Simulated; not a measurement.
# Au5Ca, HSE06: a self-consistent calculation at fixed positions

Program: an electronic-structure code (development build), plane waves with its own PAW datasets. The cell matches entry 1510549 of the Crystallography Open Database, at 1.017 times its volume per atom.

## Input

Lengths are in Å, energies in eV and positions fractional. Keys for the starting density, mixing and convergence are left out.

```yaml
crystal:
  lattice:
    - [0.0, 3.895479, 3.895479]
    - [3.895479, 0.0, 3.895479]
    - [3.895479, 3.895479, 0.0]
  atoms:
    - { symbol: Au, position: [0.25, 0.25, 0.25] }
    - { symbol: Ca, position: [0.0, 0.0, 0.0] }
    - { symbol: Au, position: [0.625, 0.625, 0.625] }
    - { symbol: Au, position: [0.125, 0.625, 0.625] }
    - { symbol: Au, position: [0.625, 0.625, 0.125] }
    - { symbol: Au, position: [0.625, 0.125, 0.625] }
kpoints:
  mp_grid: { grid: [2, 2, 2], shift: [0, 0, 0] }
magnetization:
  spin_polarized: false
scf:
  occupations: { method: fermi_dirac }
hamiltonian:
  pseudopotentials: { kind: paw }
  xc: hse06
basis:
  ecutwfc: 420
```

## Result

The hybrid ran on the mesh above. Its free energy and density were then corrected to a 4×4×4 mesh, by adding the change that a PBE run showed between the two meshes.

- Free energy: -67581.0378 eV per cell, -11263.5063 eV per atom (its zero depends on the PAW datasets)
- Valence electrons: 105
- k-points at the start of the run: 3
- Spin: not polarised

Electrons near each atom are the smooth valence density's integral over a sphere (radii in Å: Au 1.40, Ca 1.40). The spheres may overlap, only waves up to 11 Å⁻¹ are summed, and the values aren't ionic charges.

| Atom | Electrons |
|---|---|
| Au 1 | 17.70 |
| Ca 2 | 8.35 |
| Au 3 | 17.95 |
| Au 4 | 17.95 |
| Au 5 | 17.95 |
| Au 6 | 17.95 |

Long-wave Fourier components of the smooth valence density, as its integral over the cell times exp(-iG·r), in electrons:

| h k l | d, Å | Re | Im |
|---|---|---|---|
| 0 1 0 | 4.498 | -14.2 | 6.25 |
| 1 0 0 | 4.498 | -14.2 | 6.25 |
| 0 0 1 | 4.498 | -14.2 | 6.25 |
| 1 1 1 | 4.498 | -14.2 | -6.25 |
| 1 1 0 | 3.896 | -7.49 | 0.00 |
| 0 1 1 | 3.896 | -7.49 | 0.00 |
| 1 0 1 | 3.896 | -7.49 | 0.00 |
| 1 2 1 | 2.755 | 16.0 | 0.00 |
| 1 -1 0 | 2.755 | 16.0 | 0.00 |
| 2 1 1 | 2.755 | 16.0 | 0.00 |
| 0 1 -1 | 2.755 | 16.0 | 0.00 |
| 1 0 -1 | 2.755 | 16.0 | 0.00 |
| 1 1 2 | 2.755 | 16.0 | 0.00 |
| 0 2 1 | 2.349 | 17.1 | 21.7 |

This state isn't known to be the ground state.
